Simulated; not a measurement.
# CuC2N2S2, r2SCAN: a self-consistent calculation at fixed positions

Program: an electronic-structure code (development build), plane waves with its own PAW datasets. The cell is a slab in vacuum. It was generated, and needn't be a real material.

## Input

Lengths are in Å, energies in eV and positions fractional. Keys for the starting density, mixing and convergence are left out.

```yaml
crystal:
  lattice:
    - [6.0462, 0.0, 0.0]
    - [0.35447, 3.903945, 0.0]
    - [0.0, 0.0, 13.081612]
  atoms:
    - { symbol: Cu, position: [0.090611, 0.359198, 0.347811] }
    - { symbol: C, position: [0.847385, 0.369196, 0.168387] }
    - { symbol: C, position: [0.255763, 0.94473, 0.148763] }
    - { symbol: "N", position: [0.192909, 0.903168, 0.063369] }
    - { symbol: "N", position: [0.971572, 0.372864, 0.243527] }
    - { symbol: S, position: [0.747856, 0.376341, 0.05572] }
    - { symbol: S, position: [0.3752, 0.942005, 0.253153] }
kpoints:
  mp_grid: { grid: [3, 5, 1], shift: [0.5, 0.5, 0.0] }
magnetization:
  spin_polarized: true
scf:
  occupations: { method: fermi_dirac, width: 0.0236 }
hamiltonian:
  pseudopotentials: { kind: paw }
  xc: r2scan
basis:
  ecutwfc: 500
```

## Result

- Free energy: -9709.1164 eV per cell, -1387.0166 eV per atom (its zero depends on the PAW datasets)
- Energy extrapolated to zero smearing: -9709.1163 eV per cell
- Valence electrons: 49
- k-points at the start of the run: 8
- Spin: collinear
- Total spin moment of the cell: about 1.0 μB

Electrons near each atom are the smooth valence density's integral over a sphere (radii in Å: Cu 1.40, C 1.06, N 1.02, S 1.32). The spheres may overlap, only waves up to 11 Å⁻¹ are summed, and the values aren't ionic charges. The spin moments are the program's own, from other spheres that don't overlap.

| Atom | Electrons | Spin moment, μB |
|---|---|---|
| Cu 1 | 19.22 | 0.18 |
| C 2 | 4.66 | -0.02 |
| C 3 | 4.94 | -0.01 |
| N 4 | 5.15 | 0.05 |
| N 5 | 5.66 | 0.08 |
| S 6 | 5.56 | 0.09 |
| S 7 | 5.78 | 0.07 |

Long-wave Fourier components of the smooth valence density, as the integral over the cell of the density times exp(-iG·r), in electrons:

| h k l | d, Å | Re | Im |
|---|---|---|---|
| 0 0 1 | 13.082 | 3.67 | -36.2 |
| 0 0 2 | 6.541 | -11.5 | 3.66 |
| 1 0 0 | 6.021 | 19.2 | -12.1 |
| 1 0 1 | 5.470 | -16.1 | -10.0 |
| 1 0 -1 | 5.470 | 4.59 | 20.2 |
| 1 0 2 | 4.430 | 1.78 | 15.4 |
| 1 0 -2 | 4.430 | -13.3 | -5.26 |
| 0 0 3 | 4.361 | 13.6 | -4.33 |
| 0 1 0 | 3.904 | -7.98 | -15.1 |
| 0 1 1 | 3.741 | -5.63 | 13.1 |
| 0 1 -1 | 3.741 | 19.3 | -0.55 |
| 1 0 3 | 3.532 | 9.41 | -10.9 |
| 1 0 -3 | 3.532 | 13.0 | -4.58 |
| 1 1 0 | 3.420 | -11.3 | -19.6 |

This state isn't known to be the ground state.
